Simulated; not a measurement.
# Cu2Sc3C2P4, a composed functional: a self-consistent calculation at fixed positions

Program: an electronic-structure code (development build), plane waves with its own PAW datasets. The cell is a known structure type with other elements put in, at an estimated volume. It was generated, and needn't be a real material.

## Input

Lengths are in Å, energies in eV and positions fractional. Keys for the starting density, mixing and convergence are left out.

```yaml
crystal:
  lattice:
    - [3.809953, 0.0, 0.0]
    - [-1.904976, 3.29952, 0.0]
    - [0.0, 0.0, 13.963706]
  atoms:
    - { symbol: Cu, position: [0.3333, 0.6667, 0.1364] }
    - { symbol: Cu, position: [0.6667, 0.3333, 0.8636] }
    - { symbol: Sc, position: [0.0, 0.0, 0.0] }
    - { symbol: C, position: [0.3333, 0.6667, 0.5596] }
    - { symbol: C, position: [0.6667, 0.3333, 0.4404] }
    - { symbol: Sc, position: [0.0, 0.0, 0.2729] }
    - { symbol: Sc, position: [0.0, 0.0, 0.7271] }
    - { symbol: P, position: [0.3333, 0.6667, 0.8641] }
    - { symbol: P, position: [0.6667, 0.3333, 0.1359] }
    - { symbol: P, position: [0.3333, 0.6667, 0.394] }
    - { symbol: P, position: [0.6667, 0.3333, 0.606] }
kpoints:
  mp_grid: { grid: [6, 6, 2], shift: [0.0, 0.0, 0.0] }
magnetization:
  spin_polarized: false
scf:
  occupations: { method: fermi_dirac, width: 0.0689 }
  lower_state_search: "off"
hamiltonian:
  pseudopotentials: { kind: paw }
  xc: { exchange: r2scan, correlation: pbe }
basis:
  ecutwfc: 500
```

## Result

- Free energy: -23222.2339 eV per cell, -2111.1122 eV per atom (its zero depends on the PAW datasets)
- Energy extrapolated to zero smearing: -23222.1966 eV per cell
- Valence electrons: 99
- k-points at the start of the run: 26
- Spin: not polarised

Electrons near each atom are the smooth valence density's integral over a sphere (radii in Å: Cu 1.40, Sc 1.40, C 1.06, P 1.39). The spheres may overlap, only waves up to 11 Å⁻¹ are summed, and the values aren't ionic charges.

| Atom | Electrons |
|---|---|
| Cu 1 | 19.25 |
| Cu 2 | 19.25 |
| Sc 3 | 9.41 |
| C 4 | 3.27 |
| C 5 | 3.27 |
| Sc 6 | 9.41 |
| Sc 7 | 9.41 |
| P 8 | 5.01 |
| P 9 | 5.01 |
| P 10 | 4.46 |
| P 11 | 4.46 |

Long-wave Fourier components of the smooth valence density, as its integral over the cell times exp(-iG·r), in electrons:

| h k l | d, Å | Re | Im |
|---|---|---|---|
| 0 0 1 | 13.964 | 23.6 | 0.00 |
| 0 0 2 | 6.982 | -7.86 | 0.00 |
| 0 0 3 | 4.655 | -18.6 | 0.00 |
| 0 0 4 | 3.491 | -19.1 | 0.00 |
| 1 0 0 | 3.300 | -1.69 | 0.00 |
| 0 1 0 | 3.300 | -1.69 | 0.00 |
| 1 -1 0 | 3.300 | -1.72 | 0.00 |
| 1 0 1 | 3.211 | -20.3 | 0.00 |
| 1 0 -1 | 3.211 | 14.9 | 0.00 |
| 0 1 1 | 3.211 | 14.9 | 0.00 |
| 0 1 -1 | 3.211 | -20.3 | 0.00 |
| 1 -1 1 | 3.211 | 14.9 | 0.00 |
| 1 -1 -1 | 3.211 | -20.3 | 0.00 |
| 0 1 2 | 2.983 | 16.2 | 0.00 |

This state isn't known to be the ground state.
